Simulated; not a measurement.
# Ir2Bi2, r2SCAN with spin-orbit coupling: a self-consistent calculation at fixed positions

Program: an electronic-structure code (development build), plane waves with its own PAW datasets. The cell is a known structure type with other elements put in, then strained and with its atoms displaced. It was generated, and needn't be a real material.

## Input

Lengths are in Å, energies in eV and positions fractional. Keys for the starting density, mixing and convergence are left out.

```yaml
crystal:
  lattice:
    - [4.026139, 0.03929, 0.070348]
    - [-1.979044, 3.685337, -0.043704]
    - [0.097308, -0.013625, 5.677282]
  atoms:
    - { symbol: Ir, position: [0.054368, 0.106493, 0.978144], spin: 1, spin_axis: [0.01714, -0.0024, 0.99985] }
    - { symbol: Ir, position: [0.984394, 0.94926, 0.451999], spin: 1, spin_axis: [0.01714, -0.0024, 0.99985] }
    - { symbol: Bi, position: [0.401534, 0.76204, 0.282751] }
    - { symbol: Bi, position: [0.716458, 0.406134, 0.755178] }
kpoints:
  mp_grid: { grid: [5, 5, 3], shift: [0.5, 0.5, 0.0] }
magnetization:
  noncollinear: true
  spin_orbit: true
scf:
  occupations: { method: fermi_dirac }
hamiltonian:
  pseudopotentials: { kind: paw_fr }
  xc: r2scan
basis:
  ecutwfc: 500
```

## Result

- Free energy: -48599.3660 eV per cell, -12149.8415 eV per atom (its zero depends on the PAW datasets)
- Energy extrapolated to zero smearing: -48599.3314 eV per cell
- Valence electrons: 64
- k-points at the start of the run: 75
- Spin: spinor wavefunctions, with every site's spin moment under 0.01 μB

Electrons near each atom are the smooth valence density's integral over a sphere (radii in Å: Ir 1.40, Bi 1.40). The spheres may overlap, only waves up to 11 Å⁻¹ are summed, and the values aren't ionic charges.

| Atom | Electrons |
|---|---|
| Ir 1 | 16.04 |
| Ir 2 | 16.49 |
| Bi 3 | 13.37 |
| Bi 4 | 13.05 |

Long-wave Fourier components of the smooth valence density, as its integral over the cell times exp(-iG·r), in electrons:

| h k l | d, Å | Re | Im |
|---|---|---|---|
| 0 0 1 | 5.675 | -1.56 | -2.08 |
| 0 1 0 | 3.704 | 13.3 | 0.61 |
| 1 0 0 | 3.565 | 13.0 | 0.98 |
| 1 -1 0 | 3.508 | 12.8 | -0.33 |
| 0 1 -1 | 3.109 | -16.1 | -2.16 |
| 0 1 1 | 3.095 | 12.6 | -20.5 |
| 1 0 1 | 3.058 | -10.6 | -0.18 |
| 1 -1 1 | 3.029 | 13.2 | 4.31 |
| 1 0 -1 | 2.981 | 12.4 | -6.01 |
| 1 -1 -1 | 2.941 | -10.9 | 3.42 |
| 0 0 2 | 2.837 | 2.68 | 11.5 |
| 0 1 -2 | 2.258 | 17.0 | -9.53 |
| 1 0 2 | 2.251 | 18.3 | -0.12 |
| 0 1 2 | 2.247 | 12.7 | 0.94 |

This state isn't known to be the ground state.
